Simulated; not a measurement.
# Pb6F6Br2Se2, r2SCAN: a self-consistent calculation at fixed positions

Program: an electronic-structure code (development build), plane waves with its own PAW datasets. The cell is a known structure type with other elements put in, at an estimated volume. It was generated, and needn't be a real material.

## Input

Lengths are in Å, energies in eV and positions fractional. Keys for the starting density, mixing and convergence are left out.

```yaml
crystal:
  lattice:
    - [7.370477, 0.0, 0.0]
    - [0.0, 3.896418, 0.0]
    - [-2.116329, 0.0, 12.413644]
  atoms:
    - { symbol: Pb, position: [0.30009, 0.75, 0.93236] }
    - { symbol: Pb, position: [0.69991, 0.25, 0.06764] }
    - { symbol: Pb, position: [0.70456, 0.75, 0.78277] }
    - { symbol: Pb, position: [0.29544, 0.25, 0.21723] }
    - { symbol: Pb, position: [0.24951, 0.25, 0.54449] }
    - { symbol: Pb, position: [0.75049, 0.75, 0.45551] }
    - { symbol: F, position: [0.94765, 0.25, 0.86714] }
    - { symbol: F, position: [0.05235, 0.75, 0.13286] }
    - { symbol: F, position: [0.95781, 0.25, 0.37251] }
    - { symbol: F, position: [0.04219, 0.75, 0.62749] }
    - { symbol: F, position: [0.40582, 0.25, 0.7685] }
    - { symbol: F, position: [0.59418, 0.75, 0.2315] }
    - { symbol: Br, position: [0.3478, 0.75, 0.42093] }
    - { symbol: Br, position: [0.6522, 0.25, 0.57907] }
    - { symbol: Se, position: [0.628, 0.75, 0.9535] }
    - { symbol: Se, position: [0.372, 0.25, 0.0465] }
kpoints:
  mp_grid: { grid: [3, 5, 2], shift: [0.5, 0.5, 0.5] }
magnetization:
  spin_polarized: false
scf:
  occupations: { method: fermi_dirac }
  lower_state_search: "off"
hamiltonian:
  pseudopotentials: { kind: paw }
  xc: r2scan
basis:
  ecutwfc: 500
```

## Result

- Free energy: -92922.2004 eV per cell, -5807.6375 eV per atom (its zero depends on the PAW datasets)
- Energy extrapolated to zero smearing: -92922.2002 eV per cell
- Valence electrons: 172
- k-points at the start of the run: 9
- Spin: not polarised

Electrons near each atom are the smooth valence density's integral over a sphere (radii in Å: Pb 1.40, F 0.96, Br 1.40, Se 1.40). The spheres may overlap, only waves up to 11 Å⁻¹ are summed, and the values aren't ionic charges.

| Atom | Electrons |
|---|---|
| Pb 1 | 12.31 |
| Pb 2 | 12.31 |
| Pb 3 | 11.97 |
| Pb 4 | 11.97 |
| Pb 5 | 11.85 |
| Pb 6 | 11.85 |
| F 7 | 6.63 |
| F 8 | 6.63 |
| F 9 | 6.64 |
| F 10 | 6.64 |
| F 11 | 6.64 |
| F 12 | 6.64 |
| Br 13 | 6.29 |
| Br 14 | 6.29 |
| Se 15 | 15.90 |
| Se 16 | 15.90 |

Long-wave Fourier components of the smooth valence density, as its integral over the cell times exp(-iG·r), in electrons:

| h k l | d, Å | Re | Im |
|---|---|---|---|
| 0 0 1 | 12.414 | 23.6 | 0.00 |
| 1 0 0 | 7.266 | -26.8 | 0.00 |
| 1 0 -1 | 6.787 | -13.4 | 0.00 |
| 0 0 2 | 6.207 | 29.0 | 0.00 |
| 1 0 1 | 5.856 | -32.4 | 0.00 |
| 1 0 -2 | 5.168 | 4.78 | 0.00 |
| 1 0 2 | 4.370 | -22.1 | 0.00 |
| 0 0 3 | 4.138 | -7.57 | 0.00 |
| 1 0 -3 | 3.888 | -24.1 | 0.00 |
| 0 1 1 | 3.718 | -11.0 | 0.00 |
| 0 1 -1 | 3.718 | 11.0 | 0.00 |
| 2 0 -1 | 3.656 | -1.57 | 0.00 |
| 2 0 0 | 3.633 | -25.5 | 0.00 |
| 1 1 0 | 3.434 | -27.9 | 0.00 |

This state isn't known to be the ground state.
